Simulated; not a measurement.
# NbAu2Si2, PBE with spin-orbit coupling: a self-consistent calculation at fixed positions

Program: an electronic-structure code (development build), plane waves with its own PAW datasets. The cell is a known structure type with other elements put in, at an estimated volume. It was generated, and needn't be a real material.

## Input

Lengths are in Å, energies in eV and positions fractional. Keys for the starting density, mixing and convergence are left out.

```yaml
crystal:
  lattice:
    - [0.0, 4.098358, 0.0]
    - [4.098358, 0.0, 0.0]
    - [2.049179, 2.049179, -4.966679]
  atoms:
    - { symbol: Nb, position: [0.0, 0.0, 0.0], spin: 1, spin_axis: [0.35636, 0.35636, -0.86372] }
    - { symbol: Au, position: [0.75, 0.25, 0.5] }
    - { symbol: Au, position: [0.25, 0.75, 0.5] }
    - { symbol: Si, position: [0.375, 0.375, 0.25] }
    - { symbol: Si, position: [0.625, 0.625, 0.75] }
kpoints:
  mp_grid: { grid: [5, 5, 4], shift: [0.0, 0.0, 0.5] }
magnetization:
  noncollinear: true
  spin_orbit: true
scf:
  occupations: { method: methfessel_paxton, width: 0.0941 }
hamiltonian:
  pseudopotentials: { kind: paw_fr }
  xc: pbe
basis:
  ecutwfc: 420
```

## Result

- Free energy: -32196.9534 eV per cell, -6439.3907 eV per atom (its zero depends on the PAW datasets)
- Energy extrapolated to zero smearing: -32196.9532 eV per cell
- Valence electrons: 59
- k-points at the start of the run: 30
- Spin: spinor wavefunctions
- Total spin moment of the cell: about (0.0, 0.0, 0.1) μB

Electrons near each atom are the smooth valence density's integral over a sphere (radii in Å: Nb 1.40, Au 1.40, Si 1.40). The spheres may overlap, only waves up to 11 Å⁻¹ are summed, and the values aren't ionic charges. The spin moments are the program's own, under a smooth weight round each atom that overlaps its neighbours', so an atom can show some of a neighbour's spin and they needn't add up to the total.

| Atom | Electrons | Spin moment (x, y, z), μB |
|---|---|---|
| Nb 1 | 11.01 | -0.02, -0.02, 0.05 |
| Au 2 | 18.30 | 0.00, 0.00, 0.00 |
| Au 3 | 18.30 | 0.00, 0.00, 0.00 |
| Si 4 | 3.89 | 0.00, 0.00, 0.00 |
| Si 5 | 3.89 | 0.00, 0.00, 0.00 |

Long-wave Fourier components of the smooth valence density, as its integral over the cell times exp(-iG·r), in electrons:

| h k l | d, Å | Re | Im |
|---|---|---|---|
| 0 0 1 | 4.967 | -21.4 | 0.00 |
| 0 1 0 | 3.789 | 5.85 | 0.00 |
| 0 1 1 | 3.789 | 5.85 | 0.00 |
| 1 0 0 | 3.789 | 5.85 | 0.00 |
| 1 0 1 | 3.789 | 5.85 | 0.00 |
| 1 1 1 | 2.898 | -14.3 | 0.00 |
| 1 -1 0 | 2.898 | -14.3 | 0.00 |
| 0 1 2 | 2.576 | 6.38 | 0.00 |
| 0 1 -1 | 2.576 | 6.38 | 0.00 |
| 1 0 2 | 2.576 | 6.38 | 0.00 |
| 1 0 -1 | 2.576 | 6.38 | 0.00 |
| 1 1 0 | 2.503 | 24.7 | 0.00 |
| 1 1 2 | 2.503 | 24.7 | 0.00 |
| 1 -1 1 | 2.503 | 24.7 | 0.00 |

This state isn't known to be the ground state.
